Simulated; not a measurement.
# Dy2O6B2, r2SCAN +U: a self-consistent calculation at fixed positions

Program: an electronic-structure code (development build), plane waves with its own PAW datasets. The cell is a known structure type with other elements put in, at an estimated volume. It was generated, and needn't be a real material.

## Input

Lengths are in Å, energies in eV and positions fractional. Keys for the starting density, mixing and convergence are left out.

```yaml
crystal:
  lattice:
    - [2.47267, 4.282785, 0.0]
    - [-2.47267, 4.282785, 0.0]
    - [-2.47267, 1.427592, 5.437026]
  atoms:
    - { symbol: Dy, position: [0.0, 0.0, 0.0], spin: 5.0 }
    - { symbol: Dy, position: [0.5, 0.0, 0.5], spin: -5.0 }
    - { symbol: O, position: [0.9713, 0.7787, 0.75] }
    - { symbol: O, position: [0.25, 0.2213, 0.75] }
    - { symbol: O, position: [0.5287, 0.5, 0.75] }
    - { symbol: O, position: [0.0287, 0.2213, 0.25] }
    - { symbol: O, position: [0.75, 0.7787, 0.25] }
    - { symbol: O, position: [0.4713, 0.5, 0.25] }
    - { symbol: B, position: [0.25, 0.5, 0.75] }
    - { symbol: B, position: [0.75, 0.5, 0.25] }
kpoints:
  mp_grid: { grid: [4, 5, 4], shift: [0.0, 0.5, 0.0] }
magnetization:
  spin_polarized: true
scf:
  occupations: { method: methfessel_paxton, width: 0.0172 }
hamiltonian:
  pseudopotentials: { kind: paw }
  xc: r2scan
  hubbard:
    projectors: all-electron-ortho-atomic
    sites: [{ species: Dy, l: f, u_eff: 4.88 }]
    double_counting: amf
basis:
  ecutwfc: 500
```

## Result

- Free energy: -24988.3379 eV per cell, -2498.8338 eV per atom (its zero depends on the PAW datasets)
- Energy extrapolated to zero smearing: -24988.3379 eV per cell
- Valence electrons: 82
- k-points at the start of the run: 42
- Spin: collinear
- Total spin moment of the cell: about 0.0 μB

Electrons near each atom are the smooth valence density's integral over a sphere (radii in Å: Dy 1.40, O 0.95, B 1.15). The spheres may overlap, only waves up to 11 Å⁻¹ are summed, and the values aren't ionic charges. The spin moments are the program's own, from other spheres that don't overlap.

| Atom | Electrons | Spin moment, μB |
|---|---|---|
| Dy 1 | 17.84 | 0.99 |
| Dy 2 | 17.84 | -0.99 |
| O 3 | 5.95 | 0.00 |
| O 4 | 5.95 | 0.00 |
| O 5 | 5.95 | 0.00 |
| O 6 | 5.95 | 0.00 |
| O 7 | 5.95 | 0.00 |
| O 8 | 5.95 | 0.00 |
| B 9 | 5.31 | 0.00 |
| B 10 | 5.31 | 0.00 |

Long-wave Fourier components of the smooth valence density, as the integral over the cell of the density times exp(-iG·r), in electrons:

| h k l | d, Å | Re | Im |
|---|---|---|---|
| 0 1 0 | 3.792 | 19.1 | 0.00 |
| 1 1 1 | 3.792 | 19.1 | 0.00 |
| 1 0 -1 | 3.792 | 19.1 | 0.00 |
| 1 0 1 | 2.953 | 32.8 | 0.00 |
| 1 1 -1 | 2.953 | 32.8 | 0.00 |
| 0 1 2 | 2.953 | 32.8 | 0.00 |
| 0 0 2 | 2.719 | -4.33 | 0.00 |
| 2 1 0 | 2.473 | 12.8 | 0.00 |
| 1 2 1 | 2.473 | 12.8 | 0.00 |
| 1 -1 -1 | 2.473 | 12.8 | 0.00 |
| 2 1 1 | 2.251 | -16.7 | 0.00 |
| 1 2 0 | 2.251 | -16.7 | 0.00 |
| 1 2 2 | 2.251 | 16.7 | 0.00 |
| 1 -1 0 | 2.251 | 16.7 | 0.00 |

This state isn't known to be the ground state. An open f shell has many self-consistent states, and a run often ends in a higher one.
